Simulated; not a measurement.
# Cl10Pa2, PBE: a self-consistent calculation at fixed positions

Program: an electronic-structure code (development build), plane waves with its own PAW datasets. The cell matches entry 2310374 of the Crystallography Open Database, at 0.994 times its volume per atom.

## Input

Lengths are in Å, energies in eV and positions fractional. Keys for the starting density, mixing and convergence are left out.

```yaml
crystal:
  lattice:
    - [3.977184, 5.66387, 0.0]
    - [3.977184, -5.66387, 0.0]
    - [2.215696, 0.0, -8.044033]
  atoms:
    - { symbol: Cl, position: [0.2885, 0.7115, 0.75] }
    - { symbol: Cl, position: [0.7115, 0.2885, 0.25] }
    - { symbol: Cl, position: [0.3818, 0.2544, 0.6635] }
    - { symbol: Cl, position: [0.7456, 0.6182, 0.8365] }
    - { symbol: Cl, position: [0.6182, 0.7456, 0.3365] }
    - { symbol: Cl, position: [0.2544, 0.3818, 0.1635] }
    - { symbol: Cl, position: [0.1234, 0.8654, 0.4376] }
    - { symbol: Cl, position: [0.1346, 0.8766, 0.0624] }
    - { symbol: Cl, position: [0.8766, 0.1346, 0.5624] }
    - { symbol: Cl, position: [0.8654, 0.1234, 0.9376] }
    - { symbol: Pa, position: [0.0717, 0.9283, 0.75] }
    - { symbol: Pa, position: [0.9283, 0.0717, 0.25] }
kpoints:
  mp_grid: { grid: [3, 3, 3], shift: [0.0, 0.0, 0.5] }
magnetization:
  spin_polarized: false
scf:
  occupations: { method: fermi_dirac }
  lower_state_search: "off"
hamiltonian:
  pseudopotentials: { kind: paw }
  xc: pbe
basis:
  ecutwfc: 420
```

## Result

- Free energy: -38112.5351 eV per cell, -3176.0446 eV per atom (its zero depends on the PAW datasets)
- Energy extrapolated to zero smearing: -38112.5351 eV per cell
- Valence electrons: 96
- k-points at the start of the run: 10
- Spin: not polarised

Electrons near each atom are the smooth valence density's integral over a sphere (radii in Å: Cl 1.28, Pa 1.40). The spheres may overlap, only waves up to 11 Å⁻¹ are summed, and the values aren't ionic charges.

| Atom | Electrons |
|---|---|
| Cl 1 | 6.25 |
| Cl 2 | 6.25 |
| Cl 3 | 6.25 |
| Cl 4 | 6.25 |
| Cl 5 | 6.25 |
| Cl 6 | 6.25 |
| Cl 7 | 6.25 |
| Cl 8 | 6.25 |
| Cl 9 | 6.25 |
| Cl 10 | 6.25 |
| Pa 11 | 9.80 |
| Pa 12 | 9.80 |

Long-wave Fourier components of the smooth valence density, as its integral over the cell times exp(-iG·r), in electrons:

| h k l | d, Å | Re | Im |
|---|---|---|---|
| 0 1 0 | 6.350 | 22.2 | 0.00 |
| 1 0 0 | 6.350 | 22.2 | 0.00 |
| 1 -1 0 | 5.664 | 16.1 | 0.00 |
| 0 1 1 | 5.622 | -13.4 | 0.00 |
| 1 0 1 | 5.622 | 13.4 | 0.00 |
| 1 -1 1 | 4.631 | 12.6 | 0.00 |
| 1 -1 -1 | 4.631 | -12.6 | 0.00 |
| 0 1 -1 | 4.524 | 5.06 | 0.00 |
| 1 0 -1 | 4.524 | -5.06 | 0.00 |
| 0 0 2 | 4.022 | -18.9 | 0.00 |
| 1 1 0 | 3.834 | 28.3 | 0.00 |
| 0 1 2 | 3.796 | -11.3 | 0.00 |
| 1 0 2 | 3.796 | -11.3 | 0.00 |
| 1 -2 0 | 3.388 | -6.84 | 0.00 |

This state isn't known to be the ground state.
